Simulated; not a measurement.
# Cr2Cl2Br2, LDA with spin-orbit coupling: a self-consistent calculation at fixed positions

Program: an electronic-structure code (development build), plane waves with its own PAW datasets. The cell is a known structure type with other elements put in, at an estimated volume. It was generated, and needn't be a real material.

## Input

Lengths are in Å, energies in eV and positions fractional. Keys for the starting density, mixing and convergence are left out.

```yaml
crystal:
  lattice:
    - [4.25714954, 0.0, 0.0]
    - [0.0, 3.56176703, 0.0]
    - [0.0, 0.0, 9.21298617]
  atoms:
    - { symbol: Cr, position: [0.25, 0.25, 0.102], spin: 3, spin_axis: [-0.2076, 0.86287, -0.46082] }
    - { symbol: Cr, position: [0.75, 0.75, 0.898], spin: 3, spin_axis: [-0.2076, 0.86287, -0.46082] }
    - { symbol: Cl, position: [0.25, 0.75, 0.965] }
    - { symbol: Cl, position: [0.75, 0.25, 0.035] }
    - { symbol: Br, position: [0.25, 0.75, 0.32] }
    - { symbol: Br, position: [0.75, 0.25, 0.68] }
kpoints:
  mp_grid: { grid: [4, 5, 2], shift: [0.5, 0.5, 0.5] }
magnetization:
  noncollinear: true
  spin_orbit: true
scf:
  occupations: { method: fermi_dirac }
hamiltonian:
  pseudopotentials: { kind: paw_fr }
  xc: lda
basis:
  ecutwfc: 420
```

## Result

- Free energy: -14123.3229 eV per cell, -2353.8872 eV per atom (its zero depends on the PAW datasets)
- Energy extrapolated to zero smearing: -14123.2335 eV per cell
- Valence electrons: 56
- k-points at the start of the run: 20
- Spin: spinor wavefunctions
- Total spin moment of the cell: about (-0.5, 4.0, -0.3) μB

Electrons near each atom are the smooth valence density's integral over a sphere (radii in Å: Cr 1.40, Cl 1.28, Br 1.40). The spheres may overlap, only waves up to 11 Å⁻¹ are summed, and the values aren't ionic charges. The spin moments are the program's own, under a smooth weight round each atom that overlaps its neighbours', so an atom can show some of a neighbour's spin and they needn't add up to the total.

| Atom | Electrons | Spin moment (x, y, z), μB |
|---|---|---|
| Cr 1 | 13.93 | -0.21, 1.73, -0.12 |
| Cr 2 | 13.93 | -0.21, 1.73, -0.12 |
| Cl 3 | 6.68 | -0.02, 0.16, -0.01 |
| Cl 4 | 6.68 | -0.02, 0.16, -0.01 |
| Br 5 | 5.99 | 0.00, 0.01, 0.00 |
| Br 6 | 5.99 | 0.00, 0.01, 0.00 |

Long-wave Fourier components of the smooth valence density, as its integral over the cell times exp(-iG·r), in electrons:

| h k l | d, Å | Re | Im |
|---|---|---|---|
| 0 0 1 | 9.213 | 28.3 | 0.00 |
| 0 0 2 | 4.606 | 9.68 | 0.00 |
| 1 0 1 | 3.865 | -18.2 | 0.00 |
| 1 0 -1 | 3.865 | 18.2 | 0.00 |
| 0 1 1 | 3.322 | -7.45 | 0.00 |
| 0 1 -1 | 3.322 | 7.45 | 0.00 |
| 1 0 2 | 3.127 | -10.8 | 0.00 |
| 1 0 -2 | 3.127 | 10.8 | 0.00 |
| 0 0 3 | 3.071 | 5.01 | 0.00 |
| 0 1 2 | 2.818 | -23.7 | 0.00 |
| 0 1 -2 | 2.818 | 23.7 | 0.00 |
| 1 1 0 | 2.732 | -7.04 | 0.00 |
| 1 -1 0 | 2.732 | 7.04 | 0.00 |
| 1 1 1 | 2.619 | -10.1 | 0.00 |

This state isn't known to be the ground state.
